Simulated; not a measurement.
# Re8Ho4, a composed functional: a self-consistent calculation at fixed positions

Program: an electronic-structure code (development build), plane waves with its own PAW datasets. The cell is a known structure type with other elements put in, at an estimated volume. It was generated, and needn't be a real material.

## Input

Lengths are in Å, energies in eV and positions fractional. Keys for the starting density, mixing and convergence are left out.

```yaml
crystal:
  lattice:
    - [5.474899, 0.0, 0.0]
    - [-2.73745, 4.741402, 0.0]
    - [0.0, 0.0, 8.924366]
  atoms:
    - { symbol: Re, position: [0.0, 0.0, 0.0] }
    - { symbol: Re, position: [0.0, 0.0, 0.5] }
    - { symbol: Ho, position: [0.3333, 0.6667, 0.063] }
    - { symbol: Ho, position: [0.6666, 0.3333, 0.563] }
    - { symbol: Ho, position: [0.3333, 0.6667, 0.437] }
    - { symbol: Ho, position: [0.6667, 0.3334, 0.937] }
    - { symbol: Re, position: [0.833, 0.666, 0.25] }
    - { symbol: Re, position: [0.167, 0.833, 0.75] }
    - { symbol: Re, position: [0.334, 0.167, 0.25] }
    - { symbol: Re, position: [0.167, 0.334, 0.75] }
    - { symbol: Re, position: [0.833, 0.167, 0.25] }
    - { symbol: Re, position: [0.666, 0.833, 0.75] }
kpoints:
  mp_grid: { grid: [4, 4, 2], shift: [0.0, 0.0, 0.5] }
magnetization:
  spin_polarized: false
scf:
  occupations: { method: fermi_dirac, width: 0.1388 }
  lower_state_search: standard
hamiltonian:
  pseudopotentials: { kind: paw }
  xc: { exchange: r2scan, correlation: pbesol }
basis:
  ecutwfc: 500
```

## Result

- Free energy: -132505.7627 eV per cell, -11042.1469 eV per atom (its zero depends on the PAW datasets)
- Energy extrapolated to zero smearing: -132504.5938 eV per cell
- Valence electrons: 204
- k-points at the start of the run: 10
- Spin: not polarised

Electrons near each atom are the smooth valence density's integral over a sphere (radii in Å: Re 1.40, Ho 1.40). The spheres may overlap, only waves up to 11 Å⁻¹ are summed, and the values aren't ionic charges.

| Atom | Electrons |
|---|---|
| Re 1 | 13.68 |
| Re 2 | 13.68 |
| Ho 3 | 18.97 |
| Ho 4 | 18.97 |
| Ho 5 | 18.97 |
| Ho 6 | 18.97 |
| Re 7 | 13.68 |
| Re 8 | 13.68 |
| Re 9 | 13.68 |
| Re 10 | 13.68 |
| Re 11 | 13.68 |
| Re 12 | 13.68 |

Long-wave Fourier components of the smooth valence density, as its integral over the cell times exp(-iG·r), in electrons:

| h k l | d, Å | Re | Im |
|---|---|---|---|
| 1 -1 0 | 4.741 | 0.42 | -0.01 |
| 1 0 0 | 4.741 | 0.43 | -0.01 |
| 0 1 0 | 4.741 | 0.43 | 0.01 |
| 0 0 2 | 4.462 | 1.96 | 0.00 |
| 1 -1 1 | 4.187 | 2.84 | 0.01 |
| 1 -1 -1 | 4.187 | -2.84 | -0.01 |
| 1 0 1 | 4.187 | -2.83 | 0.00 |
| 1 0 -1 | 4.187 | 2.85 | 0.01 |
| 0 1 1 | 4.187 | 2.83 | 0.00 |
| 0 1 -1 | 4.187 | -2.85 | 0.01 |
| 1 -1 2 | 3.249 | -10.9 | -0.01 |
| 1 -1 -2 | 3.249 | -10.9 | -0.01 |
| 1 0 2 | 3.249 | -10.9 | 0.00 |
| 1 0 -2 | 3.249 | -10.9 | -0.01 |

This state isn't known to be the ground state.
